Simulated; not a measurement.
# InCo, r2SCAN: a self-consistent calculation at fixed positions

Program: an electronic-structure code (development build), plane waves with its own PAW datasets. The cell is a known structure type with other elements put in, then strained and with its atoms displaced. It was generated, and needn't be a real material.

## Input

Lengths are in Å, energies in eV and positions fractional. Keys for the starting density, mixing and convergence are left out.

```yaml
crystal:
  lattice:
    - [3.043432, -6.0e-06, -7.0e-05]
    - [-6.0e-06, 3.047696, -0.000764]
    - [-7.0e-05, -0.000764, 3.052289]
  atoms:
    - { symbol: In, position: [0.490532, 0.531417, 0.519159] }
    - { symbol: Co, position: [0.924094, 0.022126, 0.02929] }
kpoints:
  mp_grid: { grid: [6, 6, 6], shift: [0.0, 0.5, 0.5] }
magnetization:
  spin_polarized: false
scf:
  occupations: { method: fermi_dirac, width: 0.0296 }
  lower_state_search: "off"
hamiltonian:
  pseudopotentials: { kind: paw }
  xc: r2scan
basis:
  ecutwfc: 500
```

## Result

- Free energy: -10742.7018 eV per cell, -5371.3509 eV per atom (its zero depends on the PAW datasets)
- Energy extrapolated to zero smearing: -10742.6991 eV per cell
- Valence electrons: 30
- k-points at the start of the run: 108
- Spin: not polarised

Electrons near each atom are the smooth valence density's integral over a sphere (radii in Å: In 1.40, Co 1.39). The spheres may overlap, only waves up to 11 Å⁻¹ are summed, and the values aren't ionic charges.

| Atom | Electrons |
|---|---|
| In 1 | 11.86 |
| Co 2 | 16.82 |

Long-wave Fourier components of the smooth valence density, as its integral over the cell times exp(-iG·r), in electrons:

| h k l | d, Å | Re | Im |
|---|---|---|---|
| 0 0 1 | 3.052 | 4.95 | -1.42 |
| 0 1 0 | 3.048 | 5.13 | -0.26 |
| 1 0 0 | 3.043 | 3.68 | 5.44 |
| 0 1 -1 | 2.157 | 15.4 | 0.06 |
| 0 1 1 | 2.156 | 14.7 | -4.88 |
| 1 0 -1 | 2.155 | 13.2 | 7.21 |
| 1 0 1 | 2.155 | 15.0 | 2.63 |
| 1 -1 0 | 2.154 | 13.4 | 7.23 |
| 1 1 0 | 2.154 | 14.8 | 2.67 |
| 1 1 -1 | 1.760 | 3.50 | 4.32 |
| 1 -1 1 | 1.760 | 3.89 | 3.04 |
| 1 -1 -1 | 1.759 | 2.32 | 4.68 |
| 1 1 1 | 1.759 | 4.67 | 2.30 |
| 0 0 2 | 1.526 | 9.68 | -3.33 |

This state isn't known to be the ground state.
